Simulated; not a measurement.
# Sn4Hf4, r2SCAN: a self-consistent calculation at fixed positions

Program: an electronic-structure code (development build), plane waves with its own PAW datasets. The cell is strained, with displaced atoms. It was generated, and needn't be a real material.

## Input

Lengths are in Å, energies in eV and positions fractional. Keys for the starting density, mixing and convergence are left out.

```yaml
crystal:
  lattice:
    - [5.731927, 0.040994, -0.006761]
    - [0.040994, 5.62191, 0.035126]
    - [-0.006761, 0.035126, 5.70093]
  atoms:
    - { symbol: Sn, position: [0.722204, 0.874605, 0.85452] }
    - { symbol: Sn, position: [0.626871, 0.199535, 0.394883] }
    - { symbol: Sn, position: [0.345488, 0.542391, 0.141963] }
    - { symbol: Sn, position: [0.116883, 0.276304, 0.716819] }
    - { symbol: Hf, position: [0.162939, 0.142052, 0.1746] }
    - { symbol: Hf, position: [0.289647, 0.832312, 0.682531] }
    - { symbol: Hf, position: [0.671513, 0.404448, 0.862731] }
    - { symbol: Hf, position: [0.826046, 0.627892, 0.314389] }
kpoints:
  mp_grid: { grid: [3, 3, 3], shift: [0.5, 0.0, 0.0] }
magnetization:
  spin_polarized: false
scf:
  occupations: { method: fermi_dirac }
  lower_state_search: "off"
hamiltonian:
  pseudopotentials: { kind: paw }
  xc: r2scan
basis:
  ecutwfc: 500
```

## Result

- Free energy: -87084.6365 eV per cell, -10885.5796 eV per atom (its zero depends on the PAW datasets)
- Energy extrapolated to zero smearing: -87084.5501 eV per cell
- Valence electrons: 160
- k-points at the start of the run: 14
- Spin: not polarised

Electrons near each atom are the smooth valence density's integral over a sphere (radii in Å: Sn 1.40, Hf 1.40). The spheres may overlap, only waves up to 11 Å⁻¹ are summed, and the values aren't ionic charges.

| Atom | Electrons |
|---|---|
| Sn 1 | 12.52 |
| Sn 2 | 12.45 |
| Sn 3 | 12.70 |
| Sn 4 | 12.55 |
| Hf 5 | 24.03 |
| Hf 6 | 23.92 |
| Hf 7 | 24.19 |
| Hf 8 | 23.88 |

Long-wave Fourier components of the smooth valence density, as the integral over the cell of the density times exp(-iG·r), in electrons:

| h k l | d, Å | Re | Im |
|---|---|---|---|
| 1 0 0 | 5.731 | -2.23 | 1.19 |
| 0 0 1 | 5.701 | 9.82 | 1.30 |
| 0 1 0 | 5.621 | -10.4 | -5.77 |
| 1 0 -1 | 4.047 | -5.83 | 16.6 |
| 1 1 0 | 4.043 | 2.52 | -33.8 |
| 1 0 1 | 4.037 | -1.58 | -14.0 |
| 0 1 1 | 4.028 | -15.5 | -4.33 |
| 1 -1 0 | 3.985 | 10.4 | -25.7 |
| 0 1 -1 | 3.978 | 0.10 | -19.7 |
| 1 1 1 | 3.309 | 15.8 | 21.4 |
| 1 1 -1 | 3.286 | -1.37 | -30.4 |
| 1 -1 -1 | 3.282 | 30.8 | 34.9 |
| 1 -1 1 | 3.250 | 13.4 | -20.7 |
| 2 0 0 | 2.866 | -51.1 | -18.3 |

This state isn't known to be the ground state.
